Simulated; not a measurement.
# Sn2P2Zn2, a composed functional: a self-consistent calculation at fixed positions

Program: an electronic-structure code (development build), plane waves with its own PAW datasets. The cell is a known structure type with other elements put in, at an estimated volume, with no exact symmetry. It was generated, and needn't be a real material.

## Input

Lengths are in Å, energies in eV and positions fractional. Keys for the starting density, mixing and convergence are left out.

```yaml
crystal:
  lattice:
    - [2.12390634, 3.58780214, -0.04251269]
    - [-2.15097986, 3.6034332, -0.01036307]
    - [-0.06734449, -0.06394743, 8.80302756]
  atoms:
    - { symbol: Sn, position: [0.344379, 0.341324, 0.258729] }
    - { symbol: Sn, position: [0.621771, 0.706486, 0.750948] }
    - { symbol: P, position: [0.018305, 0.98083, 0.999393] }
    - { symbol: P, position: [0.010207, 0.008302, 0.496292] }
    - { symbol: Zn, position: [0.296561, 0.354224, 0.74873] }
    - { symbol: Zn, position: [0.641292, 0.713982, 0.255575] }
kpoints:
  mp_grid: { grid: [5, 5, 2], shift: [0.5, 0.5, 0.0] }
magnetization:
  spin_polarized: false
scf:
  occupations: { method: fermi_dirac, width: 0.1452 }
  lower_state_search: "off"
hamiltonian:
  pseudopotentials: { kind: paw }
  xc: { exchange: pbe, correlation: lyp }
basis:
  ecutwfc: 420
```

## Result

- Free energy: -20188.4195 eV per cell, -3364.7366 eV per atom (its zero depends on the PAW datasets)
- Energy extrapolated to zero smearing: -20188.2995 eV per cell
- Valence electrons: 62
- k-points at the start of the run: 26
- Spin: not polarised

Electrons near each atom are the smooth valence density's integral over a sphere (radii in Å: Sn 1.40, P 1.39, Zn 1.40). The spheres may overlap, only waves up to 11 Å⁻¹ are summed, and the values aren't ionic charges.

| Atom | Electrons |
|---|---|
| Sn 1 | 12.38 |
| Sn 2 | 12.37 |
| P 3 | 4.01 |
| P 4 | 4.04 |
| Zn 5 | 11.48 |
| Zn 6 | 11.51 |

Long-wave Fourier components of the smooth valence density, as its integral over the cell times exp(-iG·r), in electrons:

| h k l | d, Å | Re | Im |
|---|---|---|---|
| 0 0 1 | 8.802 | -1.11 | -0.06 |
| 0 0 2 | 4.401 | -34.6 | 1.98 |
| 0 1 0 | 3.687 | -10.4 | 3.03 |
| 1 0 0 | 3.662 | -15.6 | -3.43 |
| 1 1 0 | 3.595 | -14.2 | 0.29 |
| 0 1 1 | 3.407 | 0.05 | -0.46 |
| 1 0 -1 | 3.406 | -1.46 | -1.42 |
| 0 1 -1 | 3.393 | 0.62 | 1.66 |
| 1 0 1 | 3.357 | 2.37 | 1.72 |
| 1 1 -1 | 3.346 | -1.27 | 0.44 |
| 1 1 1 | 3.311 | 2.03 | -0.52 |
| 0 0 3 | 2.934 | 2.25 | -0.25 |
| 1 0 -2 | 2.844 | 20.4 | 3.03 |
| 0 1 2 | 2.834 | 16.0 | -2.79 |

This state isn't known to be the ground state.
